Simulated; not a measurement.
# Fe2Cr4S8, PBE: a self-consistent calculation at fixed positions

Program: an electronic-structure code (development build), plane waves with its own PAW datasets. The cell matches entry 9012045 of the Crystallography Open Database, at 0.996 times its volume per atom.

## Input

Lengths are in Å, energies in eV and positions fractional. Keys for the starting density, mixing and convergence are left out.

```yaml
crystal:
  lattice:
    - [0.0, 4.99009553, 4.99009553]
    - [4.99009553, 0.0, 4.99009553]
    - [4.99009553, 4.99009553, 0.0]
  atoms:
    - { symbol: Fe, position: [0.0, 0.0, 0.0] }
    - { symbol: Fe, position: [0.25, 0.25, 0.25] }
    - { symbol: Cr, position: [0.625, 0.625, 0.625] }
    - { symbol: Cr, position: [0.125, 0.625, 0.625] }
    - { symbol: Cr, position: [0.625, 0.625, 0.125] }
    - { symbol: Cr, position: [0.625, 0.125, 0.625] }
    - { symbol: S, position: [0.385, 0.385, 0.385] }
    - { symbol: S, position: [0.405, 0.865, 0.865] }
    - { symbol: S, position: [0.385, 0.385, 0.845] }
    - { symbol: S, position: [0.865, 0.405, 0.865] }
    - { symbol: S, position: [0.845, 0.385, 0.385] }
    - { symbol: S, position: [0.865, 0.865, 0.865] }
    - { symbol: S, position: [0.385, 0.845, 0.385] }
    - { symbol: S, position: [0.865, 0.865, 0.405] }
kpoints:
  mp_grid: { grid: [3, 3, 3], shift: [0.0, 0.0, 0.0] }
magnetization:
  spin_polarized: true
scf:
  occupations: { method: cold, width: 0.0991 }
hamiltonian:
  pseudopotentials: { kind: paw }
  xc: pbe
basis:
  ecutwfc: 420
```

## Result

- Free energy: -29697.1634 eV per cell, -2121.2260 eV per atom (its zero depends on the PAW datasets)
- Energy extrapolated to zero smearing: -29697.1644 eV per cell
- Valence electrons: 136
- k-points at the start of the run: 4
- Spin: collinear
- Total spin moment of the cell: about -4.0 μB

Electrons near each atom are the smooth valence density's integral over a sphere (radii in Å: Fe 1.40, Cr 1.40, S 1.32). The spheres may overlap, only waves up to 11 Å⁻¹ are summed, and the values aren't ionic charges. The spin moments are the program's own, from other spheres that don't overlap.

| Atom | Electrons | Spin moment, μB |
|---|---|---|
| Fe 1 | 15.46 | 3.04 |
| Fe 2 | 15.46 | 3.04 |
| Cr 3 | 13.46 | -2.57 |
| Cr 4 | 13.46 | -2.57 |
| Cr 5 | 13.46 | -2.57 |
| Cr 6 | 13.46 | -2.57 |
| S 7 | 5.48 | 0.10 |
| S 8 | 5.48 | 0.10 |
| S 9 | 5.48 | 0.10 |
| S 10 | 5.48 | 0.10 |
| S 11 | 5.48 | 0.10 |
| S 12 | 5.48 | 0.10 |
| S 13 | 5.48 | 0.10 |
| S 14 | 5.48 | 0.10 |

Long-wave Fourier components of the smooth valence density, as its integral over the cell times exp(-iG·r), in electrons:

| h k l | d, Å | Re | Im |
|---|---|---|---|
| 0 0 1 | 5.762 | -5.61 | 5.61 |
| 0 1 0 | 5.762 | -5.61 | 5.61 |
| 1 0 0 | 5.762 | -5.61 | 5.61 |
| 1 1 1 | 5.762 | -5.61 | -5.61 |
| 0 1 -1 | 3.529 | 25.0 | 0.00 |
| 1 0 -1 | 3.529 | 25.0 | 0.00 |
| 1 1 2 | 3.529 | 25.0 | 0.00 |
| 1 2 1 | 3.529 | 25.0 | 0.00 |
| 1 -1 0 | 3.529 | 25.0 | 0.00 |
| 2 1 1 | 3.529 | 25.0 | 0.00 |
| 0 1 2 | 3.009 | 24.1 | 24.1 |
| 0 2 1 | 3.009 | 24.1 | 24.1 |
| 1 0 2 | 3.009 | 24.1 | 24.1 |
| 1 1 -1 | 3.009 | 24.1 | -24.1 |

This state isn't known to be the ground state.
